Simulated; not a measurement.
# In2Ag2Se3, PBE: a self-consistent calculation at fixed positions

Program: an electronic-structure code (development build), plane waves with its own PAW datasets. The cell is a crystal's, with a point defect. It was generated, and needn't be a real material.

## Input

Lengths are in Å, energies in eV and positions fractional. Keys for the starting density, mixing and convergence are left out.

```yaml
crystal:
  lattice:
    - [0.042567, 6.515322, -0.109083]
    - [6.125503, 0.042567, -0.08358]
    - [3.164115, 3.38346, -5.857858]
  atoms:
    - { symbol: In, position: [0.511888, 0.50903, 0.967077] }
    - { symbol: In, position: [0.271961, 0.765478, 0.503982] }
    - { symbol: Ag, position: [0.997948, 0.023704, 0.991088] }
    - { symbol: Ag, position: [0.744693, 0.27442, 0.475421] }
    - { symbol: Se, position: [0.627398, 0.119718, 0.237438] }
    - { symbol: Se, position: [0.87738, 0.887289, 0.749942] }
    - { symbol: Se, position: [0.124918, 0.620101, 0.258278] }
kpoints:
  mp_grid: { grid: [3, 4, 3], shift: [0.5, 0.0, 0.5] }
magnetization:
  spin_polarized: false
scf:
  occupations: { method: gaussian, width: 0.0513 }
  lower_state_search: "off"
hamiltonian:
  pseudopotentials: { kind: paw }
  xc: pbe
basis:
  ecutwfc: 420
```

## Result

- Free energy: -42784.5092 eV per cell, -6112.0727 eV per atom (its zero depends on the PAW datasets)
- Energy extrapolated to zero smearing: -42784.5083 eV per cell
- Valence electrons: 112
- k-points at the start of the run: 19
- Spin: not polarised

Electrons near each atom are the smooth valence density's integral over a sphere (radii in Å: In 1.40, Ag 1.40, Se 1.40). The spheres may overlap, only waves up to 11 Å⁻¹ are summed, and the values aren't ionic charges.

| Atom | Electrons |
|---|---|
| In 1 | 11.34 |
| In 2 | 11.38 |
| Ag 3 | 17.94 |
| Ag 4 | 17.92 |
| Se 5 | 15.10 |
| Se 6 | 14.99 |
| Se 7 | 14.92 |

Long-wave Fourier components of the smooth valence density, as its integral over the cell times exp(-iG·r), in electrons:

| h k l | d, Å | Re | Im |
|---|---|---|---|
| 0 0 1 | 5.757 | 0.33 | -13.3 |
| 1 0 1 | 5.754 | -0.22 | 5.23 |
| 1 0 0 | 5.586 | 14.3 | 17.1 |
| 0 1 1 | 5.468 | -3.10 | 12.3 |
| 0 1 0 | 5.346 | 14.9 | 1.53 |
| 1 1 1 | 4.490 | 13.5 | 3.76 |
| 1 -1 0 | 4.433 | -13.1 | 1.74 |
| 1 1 2 | 3.618 | 44.8 | -33.8 |
| 1 -1 1 | 3.519 | 43.4 | 44.5 |
| 1 -1 -1 | 3.506 | 44.0 | -35.8 |
| 1 1 0 | 3.467 | 44.5 | 29.0 |
| 1 0 2 | 3.358 | -6.69 | -2.37 |
| 0 1 2 | 3.293 | -1.54 | -18.4 |
| 1 0 -1 | 3.258 | 11.7 | -10.7 |

This state isn't known to be the ground state.
